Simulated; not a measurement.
# Tm2Bi4Ge4, PBE +U: a self-consistent calculation at fixed positions

Program: an electronic-structure code (development build), plane waves with its own PAW datasets. The cell is a known structure type with other elements put in, at an estimated volume. It was generated, and needn't be a real material.

## Input

Lengths are in Å, energies in eV and positions fractional. Keys for the starting density, mixing and convergence are left out.

```yaml
crystal:
  lattice:
    - [0.0, 4.70607809, 0.0]
    - [4.70607809, 0.0, 0.0]
    - [4.70607909, 4.70607909, -10.9722628]
  atoms:
    - { symbol: Tm, position: [0.0, 0.0, 0.0], spin: 2.0 }
    - { symbol: Tm, position: [0.0, 0.0, 0.5], spin: -2.0 }
    - { symbol: Bi, position: [0.75, 0.25, 0.25] }
    - { symbol: Bi, position: [0.75, 0.25, 0.75] }
    - { symbol: Bi, position: [0.25, 0.75, 0.25] }
    - { symbol: Bi, position: [0.25, 0.75, 0.75] }
    - { symbol: Ge, position: [0.375, 0.375, 0.125] }
    - { symbol: Ge, position: [0.375, 0.375, 0.625] }
    - { symbol: Ge, position: [0.625, 0.625, 0.375] }
    - { symbol: Ge, position: [0.625, 0.625, 0.875] }
kpoints:
  mp_grid: { grid: [4, 4, 2], shift: [0.0, 0.0, 0.0] }
magnetization:
  spin_polarized: true
scf:
  occupations: { method: fermi_dirac }
hamiltonian:
  pseudopotentials: { kind: paw }
  xc: pbe
  hubbard:
    projectors: all-electron-ortho-atomic
    sites: [{ species: Tm, l: f, u_eff: 4.53 }]
basis:
  ecutwfc: 420
```

## Result

- Free energy: -92585.0380 eV per cell, -9258.5038 eV per atom (its zero depends on the PAW datasets)
- Energy extrapolated to zero smearing: -92584.9768 eV per cell
- Valence electrons: 162
- k-points at the start of the run: 20 (the crystal's symmetry wasn't imposed)
- Spin: collinear
- Total spin moment of the cell: about 0.0 μB

Electrons near each atom are the smooth valence density's integral over a sphere (radii in Å: Tm 1.40, Bi 1.40, Ge 1.40). The spheres may overlap, only waves up to 11 Å⁻¹ are summed, and the values aren't ionic charges. The spin moments are the program's own, from other spheres that don't overlap.

| Atom | Electrons | Spin moment, μB |
|---|---|---|
| Tm 1 | 20.84 | 1.02 |
| Tm 2 | 20.84 | -1.02 |
| Bi 3 | 13.07 | 0.00 |
| Bi 4 | 13.07 | 0.00 |
| Bi 5 | 13.07 | 0.00 |
| Bi 6 | 13.07 | 0.00 |
| Ge 7 | 13.08 | 0.00 |
| Ge 8 | 13.08 | 0.00 |
| Ge 9 | 13.08 | 0.00 |
| Ge 10 | 13.08 | 0.00 |

Long-wave Fourier components of the smooth valence density, as its integral over the cell times exp(-iG·r), in electrons:

| h k l | d, Å | Re | Im |
|---|---|---|---|
| 0 0 2 | 5.486 | -8.30 | 0.00 |
| 1 0 2 | 4.325 | 4.86 | 0.00 |
| 0 1 2 | 4.325 | 4.86 | 0.00 |
| 0 1 0 | 4.325 | 4.86 | 0.00 |
| 1 0 0 | 4.325 | 4.86 | 0.00 |
| 1 -1 0 | 3.328 | 39.4 | 0.00 |
| 1 1 2 | 3.328 | 39.4 | 0.00 |
| 1 0 4 | 2.888 | 57.8 | 0.00 |
| 0 1 4 | 2.888 | 57.8 | 0.00 |
| 0 1 -2 | 2.888 | 57.8 | 0.00 |
| 1 0 -2 | 2.888 | 57.8 | 0.00 |
| 1 1 4 | 2.845 | 60.4 | 0.00 |
| 1 -1 2 | 2.845 | 60.4 | 0.00 |
| 1 -1 -2 | 2.845 | 60.4 | 0.00 |

This state isn't known to be the ground state. An open f shell has many self-consistent states, and a run often ends in a higher one.
